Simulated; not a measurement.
# ZnAgK3, a composed functional: a self-consistent calculation at fixed positions

Program: an electronic-structure code (development build), plane waves with its own PAW datasets. The cell is a known structure type with other elements put in, at an estimated volume. It was generated, and needn't be a real material.

## Input

Lengths are in Å, energies in eV and positions fractional. Keys for the starting density, mixing and convergence are left out.

```yaml
crystal:
  lattice:
    - [5.056103, 0.0, 0.0]
    - [0.0, 5.056103, 0.0]
    - [0.0, 0.0, 5.056103]
  atoms:
    - { symbol: Zn, position: [0.5, 0.5, 0.5] }
    - { symbol: Ag, position: [0.0, 0.0, 0.0] }
    - { symbol: K, position: [0.5, 0.5, 0.0] }
    - { symbol: K, position: [0.0, 0.5, 0.5] }
    - { symbol: K, position: [0.5, 0.0, 0.5] }
kpoints:
  mp_grid: { grid: [2, 2, 2], shift: [0, 0, 0] }
magnetization:
  spin_polarized: false
scf:
  occupations: { method: fermi_dirac }
hamiltonian:
  pseudopotentials: { kind: paw }
  xc:
    exchange: hjs_pbesol
    correlation: pbesol
    exx: { coeff: 0.324, omega: 0.259 }
basis:
  ecutwfc: 420
```

## Result

The hybrid ran on the mesh above. Its free energy and density were then corrected to a 4×4×4 mesh, by adding the change that a PBEsol run showed between the two meshes.

- Free energy: -15415.7519 eV per cell, -3083.1504 eV per atom (its zero depends on the PAW datasets)
- Valence electrons: 58
- k-points at the start of the run: 4
- Spin: not polarised

Electrons near each atom are the smooth valence density's integral over a sphere (radii in Å: Zn 1.40, Ag 1.40, K 1.40). The spheres may overlap, only waves up to 11 Å⁻¹ are summed, and the values aren't ionic charges.

| Atom | Electrons |
|---|---|
| Zn 1 | 11.56 |
| Ag 2 | 18.02 |
| K 3 | 8.05 |
| K 4 | 8.05 |
| K 5 | 8.05 |

Long-wave Fourier components of the smooth valence density, as its integral over the cell times exp(-iG·r), in electrons:

| h k l | d, Å | Re | Im |
|---|---|---|---|
| 0 0 1 | 5.056 | -1.09 | 0.00 |
| 0 1 0 | 5.056 | -1.09 | 0.00 |
| 1 0 0 | 5.056 | -1.09 | 0.00 |
| 0 1 1 | 3.575 | 17.7 | 0.00 |
| 0 1 -1 | 3.575 | 17.7 | 0.00 |
| 1 0 1 | 3.575 | 17.7 | 0.00 |
| 1 0 -1 | 3.575 | 17.7 | 0.00 |
| 1 1 0 | 3.575 | 17.7 | 0.00 |
| 1 -1 0 | 3.575 | 17.7 | 0.00 |
| 1 1 1 | 2.919 | 18.7 | 0.00 |
| 1 1 -1 | 2.919 | 18.7 | 0.00 |
| 1 -1 1 | 2.919 | 18.7 | 0.00 |
| 1 -1 -1 | 2.919 | 18.7 | 0.00 |
| 0 0 2 | 2.528 | 31.2 | 0.00 |

This state isn't known to be the ground state.
